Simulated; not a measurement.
# N3C2O2H5, PBE: a self-consistent calculation at fixed positions

Program: an electronic-structure code (development build), plane waves with its own PAW datasets. The system is an isolated atom, molecule or cluster in a periodic box.

## Input

Lengths are in Å, energies in eV and positions fractional. Keys for the starting density, mixing and convergence are left out.

```yaml
crystal:
  lattice:
    - [16.082179, 0.0, 0.0]
    - [0.0, 13.451736, 0.0]
    - [0.0, 0.0, 13.928704]
  atoms:
    - { symbol: "N", position: [0.374625828, 0.517926386, 0.564964726] }
    - { symbol: C, position: [0.457230728, 0.527347551, 0.544661365] }
    - { symbol: O, position: [0.490725189, 0.587201263, 0.48100056] }
    - { symbol: "N", position: [0.558870364, 0.544562225, 0.438738178] }
    - { symbol: C, position: [0.6216163, 0.53019703, 0.509909578] }
    - { symbol: O, position: [0.585956403, 0.507165473, 0.601352962] }
    - { symbol: "N", position: [0.518308761, 0.462857788, 0.607228237] }
    - { symbol: H, position: [0.340177895, 0.555635391, 0.517813557] }
    - { symbol: H, position: [0.581343521, 0.593301441, 0.392771763] }
    - { symbol: H, position: [0.659822105, 0.58739859, 0.507982781] }
    - { symbol: H, position: [0.653406877, 0.463428485, 0.489583113] }
    - { symbol: H, position: [0.522022271, 0.406698559, 0.564432499] }
kpoints:
  mp_grid: { grid: [1, 1, 1], shift: [0.0, 0.0, 0.0] }
magnetization:
  spin_polarized: false
scf:
  occupations: { method: fermi_dirac }
  lower_state_search: "off"
hamiltonian:
  pseudopotentials: { kind: paw }
  xc: pbe
basis:
  ecutwfc: 420
```

## Result

- Free energy: -2860.9026 eV per cell, -238.4086 eV per atom (its zero depends on the PAW datasets)
- Energy extrapolated to zero smearing: -2860.9026 eV per cell
- Valence electrons: 40
- k-points at the start of the run: 1
- Spin: not polarised

Electrons near each atom are the smooth valence density's integral over a sphere (radii in Å: N 1.02, C 1.06, O 0.95, H 0.66). The spheres may overlap, only waves up to 11 Å⁻¹ are summed, and the values aren't ionic charges.

| Atom | Electrons |
|---|---|
| N 1 | 5.25 |
| C 2 | 4.97 |
| O 3 | 6.10 |
| N 4 | 5.71 |
| C 5 | 5.08 |
| O 6 | 6.24 |
| N 7 | 5.91 |
| H 8 | 1.00 |
| H 9 | 1.03 |
| H 10 | 1.03 |
| H 11 | 0.92 |
| H 12 | 1.09 |

Long-wave Fourier components of the smooth valence density, as its integral over the cell times exp(-iG·r), in electrons:

| h k l | d, Å | Re | Im |
|---|---|---|---|
| 1 0 0 | 16.082 | -34.0 | 4.40 |
| 0 0 1 | 13.929 | -35.5 | 7.43 |
| 0 1 0 | 13.452 | -37.3 | 6.01 |
| 1 0 1 | 10.529 | 30.5 | -9.92 |
| 1 0 -1 | 10.529 | 29.8 | 2.46 |
| 1 1 0 | 10.318 | 31.2 | -9.24 |
| 1 -1 0 | 10.318 | 32.0 | 1.00 |
| 0 1 1 | 9.676 | 34.4 | -13.2 |
| 0 1 -1 | 9.676 | 31.7 | 1.46 |
| 1 1 1 | 8.291 | -29.2 | 15.1 |
| 1 1 -1 | 8.291 | -25.9 | 1.95 |
| 1 -1 1 | 8.291 | -27.1 | 4.11 |
| 1 -1 -1 | 8.291 | -29.4 | -7.21 |
| 2 0 0 | 8.041 | 20.0 | -7.34 |

This state isn't known to be the ground state.
